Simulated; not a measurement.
# FPr3, PBE: a self-consistent calculation at fixed positions

Program: an electronic-structure code (development build), plane waves with its own PAW datasets. The cell is a known structure type with other elements put in, at an estimated volume. It was generated, and needn't be a real material.

## Input

Lengths are in Å, energies in eV and positions fractional. Keys for the starting density, mixing and convergence are left out.

```yaml
crystal:
  lattice:
    - [4.71562, 0.0, 0.0]
    - [0.0, 4.71562, 0.0]
    - [0.0, 0.0, 4.71562]
  atoms:
    - { symbol: F, position: [0.0, 0.0, 0.0] }
    - { symbol: Pr, position: [0.0, 0.5, 0.5] }
    - { symbol: Pr, position: [0.5, 0.0, 0.5] }
    - { symbol: Pr, position: [0.5, 0.5, 0.0] }
kpoints:
  mp_grid: { grid: [4, 4, 4], shift: [0.5, 0.5, 0.5] }
magnetization:
  spin_polarized: false
scf:
  occupations: { method: fermi_dirac }
  lower_state_search: "off"
hamiltonian:
  pseudopotentials: { kind: paw }
  xc: pbe
basis:
  ecutwfc: 420
```

## Result

- Free energy: -21609.4955 eV per cell, -5402.3739 eV per atom (its zero depends on the PAW datasets)
- Energy extrapolated to zero smearing: -21608.9936 eV per cell
- Valence electrons: 46
- k-points at the start of the run: 4
- Spin: not polarised

Electrons near each atom are the smooth valence density's integral over a sphere (radii in Å: F 0.96, Pr 1.40). The spheres may overlap, only waves up to 11 Å⁻¹ are summed, and the values aren't ionic charges.

| Atom | Electrons |
|---|---|
| F 1 | 6.56 |
| Pr 2 | 10.61 |
| Pr 3 | 10.61 |
| Pr 4 | 10.61 |

Long-wave Fourier components of the smooth valence density, as its integral over the cell times exp(-iG·r), in electrons:

| h k l | d, Å | Re | Im |
|---|---|---|---|
| 0 0 1 | 4.716 | -2.67 | 0.00 |
| 0 1 0 | 4.716 | -2.67 | 0.00 |
| 1 0 0 | 4.716 | -2.67 | 0.00 |
| 0 1 1 | 3.334 | -0.52 | 0.00 |
| 0 1 -1 | 3.334 | -0.52 | 0.00 |
| 1 0 1 | 3.334 | -0.52 | 0.00 |
| 1 0 -1 | 3.334 | -0.52 | 0.00 |
| 1 1 0 | 3.334 | -0.52 | 0.00 |
| 1 -1 0 | 3.334 | -0.52 | 0.00 |
| 1 1 1 | 2.723 | 19.6 | 0.00 |
| 1 1 -1 | 2.723 | 19.6 | 0.00 |
| 1 -1 1 | 2.723 | 19.6 | 0.00 |
| 1 -1 -1 | 2.723 | 19.6 | 0.00 |
| 0 0 2 | 2.358 | 15.7 | 0.00 |

This state isn't known to be the ground state.
